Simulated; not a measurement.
# F6NaVCs2, r2SCAN: a self-consistent calculation at fixed positions

Program: an electronic-structure code (development build), plane waves with its own PAW datasets. The cell is a known structure type with other elements put in, at an estimated volume. It was generated, and needn't be a real material. It carries a charge of -1 e.

## Input

Lengths are in Å, energies in eV and positions fractional. Keys for the starting density, mixing and convergence are left out.

```yaml
crystal:
  lattice:
    - [0.0, 4.396833, 4.396833]
    - [4.396833, 0.0, 4.396833]
    - [4.396833, 4.396833, 0.0]
  atoms:
    - { symbol: F, position: [0.785, 0.215, 0.215] }
    - { symbol: F, position: [0.215, 0.785, 0.215] }
    - { symbol: F, position: [0.215, 0.785, 0.785] }
    - { symbol: F, position: [0.785, 0.215, 0.785] }
    - { symbol: F, position: [0.215, 0.215, 0.785] }
    - { symbol: F, position: [0.785, 0.785, 0.215] }
    - { symbol: Na, position: [0.5, 0.5, 0.5] }
    - { symbol: V, position: [0.0, 0.0, 0.0] }
    - { symbol: Cs, position: [0.25, 0.25, 0.25] }
    - { symbol: Cs, position: [0.75, 0.75, 0.75] }
kpoints:
  mp_grid: { grid: [4, 4, 4], shift: [0.0, 0.0, 0.0] }
magnetization:
  spin_polarized: false
scf:
  occupations: { method: cold, width: 0.0286 }
  lower_state_search: "off"
hamiltonian:
  pseudopotentials: { kind: paw }
  xc: r2scan
total_charge: -1
basis:
  ecutwfc: 500
```

## Result

- Free energy: -20639.0408 eV per cell, -2063.9041 eV per atom (its zero depends on the PAW datasets)
- Energy extrapolated to zero smearing: -20639.0407 eV per cell
- Valence electrons: 83
- k-points at the start of the run: 8
- Spin: not polarised

Electrons near each atom are the smooth valence density's integral over a sphere (radii in Å: F 0.96, Na 1.40, V 1.40, Cs 1.40). The spheres may overlap, only waves up to 11 Å⁻¹ are summed, and the values aren't ionic charges.

| Atom | Electrons |
|---|---|
| F 1 | 6.78 |
| F 2 | 6.78 |
| F 3 | 6.78 |
| F 4 | 6.78 |
| F 5 | 6.78 |
| F 6 | 6.78 |
| Na 7 | 8.23 |
| V 8 | 13.76 |
| Cs 9 | 6.74 |
| Cs 10 | 6.74 |

Long-wave Fourier components of the smooth valence density, as the integral over the cell of the density times exp(-iG·r), in electrons:

| h k l | d, Å | Re | Im |
|---|---|---|---|
| 0 0 1 | 5.077 | 11.6 | 0.00 |
| 0 1 0 | 5.077 | 11.6 | 0.00 |
| 1 0 0 | 5.077 | 11.6 | 0.00 |
| 1 1 1 | 5.077 | 11.6 | 0.00 |
| 0 1 1 | 4.397 | 21.4 | 0.00 |
| 1 0 1 | 4.397 | 21.4 | 0.00 |
| 1 1 0 | 4.397 | 21.4 | 0.00 |
| 0 1 -1 | 3.109 | 12.5 | 0.00 |
| 1 0 -1 | 3.109 | 12.5 | 0.00 |
| 1 1 2 | 3.109 | 12.5 | 0.00 |
| 1 2 1 | 3.109 | 12.5 | 0.00 |
| 1 -1 0 | 3.109 | 12.5 | 0.00 |
| 2 1 1 | 3.109 | 12.5 | 0.00 |
| 0 1 2 | 2.651 | -0.45 | 0.00 |

This state isn't known to be the ground state.
